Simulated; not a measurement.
# Cu2Bi4Au8Rb2, PBE: a self-consistent calculation at fixed positions

Program: an electronic-structure code (development build), plane waves with its own PAW datasets. The cell is a slab in vacuum. It was generated, and needn't be a real material.

## Input

Lengths are in Å, energies in eV and positions fractional. Keys for the starting density, mixing and convergence are left out.

```yaml
crystal:
  lattice:
    - [7.209659, 0.0, 0.0]
    - [-0.013829, 14.428829, 0.0]
    - [0.0, 0.0, 13.963312]
  atoms:
    - { symbol: Cu, position: [0.765793, 0.530157, 0.081413] }
    - { symbol: Cu, position: [0.301719, 0.019207, 0.000294] }
    - { symbol: Bi, position: [0.312602, 0.827428, 0.162448] }
    - { symbol: Bi, position: [0.897341, 0.32345, 0.232999] }
    - { symbol: Au, position: [0.5688, 0.371041, 0.12417] }
    - { symbol: Au, position: [0.645171, 0.870642, 0.2769] }
    - { symbol: Au, position: [0.562146, 0.630065, 0.126968] }
    - { symbol: Au, position: [0.664667, 0.136679, 0.2636] }
    - { symbol: Bi, position: [0.844572, 0.707887, 0.242411] }
    - { symbol: Bi, position: [0.41822, 0.209706, 0.140212] }
    - { symbol: Au, position: [0.036539, 0.772008, 0.055005] }
    - { symbol: Au, position: [0.059855, 0.266535, 0.050209] }
    - { symbol: Rb, position: [0.820334, 0.015493, 0.095952] }
    - { symbol: Rb, position: [0.211787, 0.496598, 0.040976] }
    - { symbol: Au, position: [0.239803, 0.999613, 0.180704] }
    - { symbol: Au, position: [0.971483, 0.504291, 0.209572] }
kpoints:
  mp_grid: { grid: [3, 2, 1], shift: [0.0, 0.0, 0.0] }
magnetization:
  spin_polarized: false
scf:
  occupations: { method: fermi_dirac }
  lower_state_search: "off"
hamiltonian:
  pseudopotentials: { kind: paw }
  xc: pbe
basis:
  ecutwfc: 420
```

## Result

- Free energy: -174555.5611 eV per cell, -10909.7226 eV per atom (its zero depends on the PAW datasets)
- Energy extrapolated to zero smearing: -174555.4122 eV per cell
- Valence electrons: 268
- k-points at the start of the run: 4
- Spin: not polarised

Electrons near each atom are the smooth valence density's integral over a sphere (radii in Å: Cu 1.40, Bi 1.40, Au 1.40, Rb 1.40). The spheres may overlap, only waves up to 11 Å⁻¹ are summed, and the values aren't ionic charges.

| Atom | Electrons |
|---|---|
| Cu 1 | 18.83 |
| Cu 2 | 18.05 |
| Bi 3 | 12.84 |
| Bi 4 | 12.73 |
| Au 5 | 17.81 |
| Au 6 | 17.72 |
| Au 7 | 17.92 |
| Au 8 | 17.75 |
| Bi 9 | 12.69 |
| Bi 10 | 12.82 |
| Au 11 | 17.74 |
| Au 12 | 17.69 |
| Rb 13 | 7.46 |
| Rb 14 | 7.48 |
| Au 15 | 17.82 |
| Au 16 | 17.89 |

Long-wave Fourier components of the smooth valence density, as its integral over the cell times exp(-iG·r), in electrons:

| h k l | d, Å | Re | Im |
|---|---|---|---|
| 0 1 0 | 14.429 | 0.43 | 0.01 |
| 0 0 1 | 13.963 | 138 | -179 |
| 0 1 1 | 10.034 | -8.09 | -1.83 |
| 0 1 -1 | 10.034 | -13.8 | -6.43 |
| 0 2 0 | 7.214 | 6.39 | 3.91 |
| 1 0 0 | 7.210 | 2.20 | 18.4 |
| 0 0 2 | 6.982 | -30.1 | -123 |
| 1 -1 0 | 6.452 | -19.2 | -49.0 |
| 1 1 0 | 6.447 | -28.3 | -39.5 |
| 0 2 1 | 6.410 | 16.9 | 0.53 |
| 0 2 -1 | 6.410 | 5.86 | -4.84 |
| 1 0 1 | 6.406 | 43.1 | -15.7 |
| 1 0 -1 | 6.406 | -27.8 | -27.2 |
| 0 1 2 | 6.285 | -9.13 | 23.5 |

This state isn't known to be the ground state.
